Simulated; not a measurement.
# B4Yb2C4, PBE: a self-consistent calculation at fixed positions

Program: an electronic-structure code (development build), plane waves with its own PAW datasets. The cell is a known structure type with other elements put in, at an estimated volume. It was generated, and needn't be a real material.

## Input

Lengths are in Å, energies in eV and positions fractional. Keys for the starting density, mixing and convergence are left out.

```yaml
crystal:
  lattice:
    - [5.22416788, 0.0, 0.0]
    - [0.0, 5.22416788, 0.0]
    - [0.0, 0.0, 3.40755214]
  atoms:
    - { symbol: B, position: [0.3626, 0.8626, 0.5] }
    - { symbol: B, position: [0.1374, 0.3626, 0.5] }
    - { symbol: B, position: [0.6374, 0.1374, 0.5] }
    - { symbol: B, position: [0.8626, 0.6374, 0.5] }
    - { symbol: Yb, position: [0.0, 0.0, 0.0] }
    - { symbol: Yb, position: [0.5, 0.5, 0.0] }
    - { symbol: C, position: [0.1611, 0.6611, 0.5] }
    - { symbol: C, position: [0.3389, 0.1611, 0.5] }
    - { symbol: C, position: [0.8389, 0.3389, 0.5] }
    - { symbol: C, position: [0.6611, 0.8389, 0.5] }
kpoints:
  mp_grid: { grid: [4, 4, 5], shift: [0.0, 0.0, 0.0] }
magnetization:
  spin_polarized: false
scf:
  occupations: { method: tetrahedron }
hamiltonian:
  pseudopotentials: { kind: paw }
  xc: pbe
basis:
  ecutwfc: 420
```

## Result

- Free energy: -29220.7914 eV per cell, -2922.0791 eV per atom (its zero depends on the PAW datasets)
- Valence electrons: 76
- k-points at the start of the run: 18
- Spin: not polarised

Electrons near each atom are the smooth valence density's integral over a sphere (radii in Å: B 1.15, Yb 1.40, C 1.06). The spheres may overlap, only waves up to 11 Å⁻¹ are summed, and the values aren't ionic charges.

| Atom | Electrons |
|---|---|
| B 1 | 4.06 |
| B 2 | 4.06 |
| B 3 | 4.06 |
| B 4 | 4.06 |
| Yb 5 | 22.29 |
| Yb 6 | 22.29 |
| C 7 | 4.46 |
| C 8 | 4.46 |
| C 9 | 4.46 |
| C 10 | 4.46 |

Long-wave Fourier components of the smooth valence density, as its integral over the cell times exp(-iG·r), in electrons:

| h k l | d, Å | Re | Im |
|---|---|---|---|
| 1 1 0 | 3.694 | 30.4 | 0.00 |
| 1 -1 0 | 3.694 | 30.4 | 0.00 |
| 0 0 1 | 3.408 | 17.7 | 0.00 |
| 0 2 0 | 2.612 | 25.5 | 0.00 |
| 2 0 0 | 2.612 | 25.5 | 0.00 |
| 1 1 1 | 2.505 | 33.0 | 0.00 |
| 1 1 -1 | 2.505 | 33.0 | 0.00 |
| 1 -1 1 | 2.505 | 33.0 | 0.00 |
| 1 -1 -1 | 2.505 | 33.0 | 0.00 |
| 1 2 0 | 2.336 | -2.82 | 0.00 |
| 1 -2 0 | 2.336 | 2.82 | 0.00 |
| 2 1 0 | 2.336 | 2.82 | 0.00 |
| 2 -1 0 | 2.336 | -2.82 | 0.00 |
| 0 2 1 | 2.073 | 27.6 | 0.00 |

This state isn't known to be the ground state.
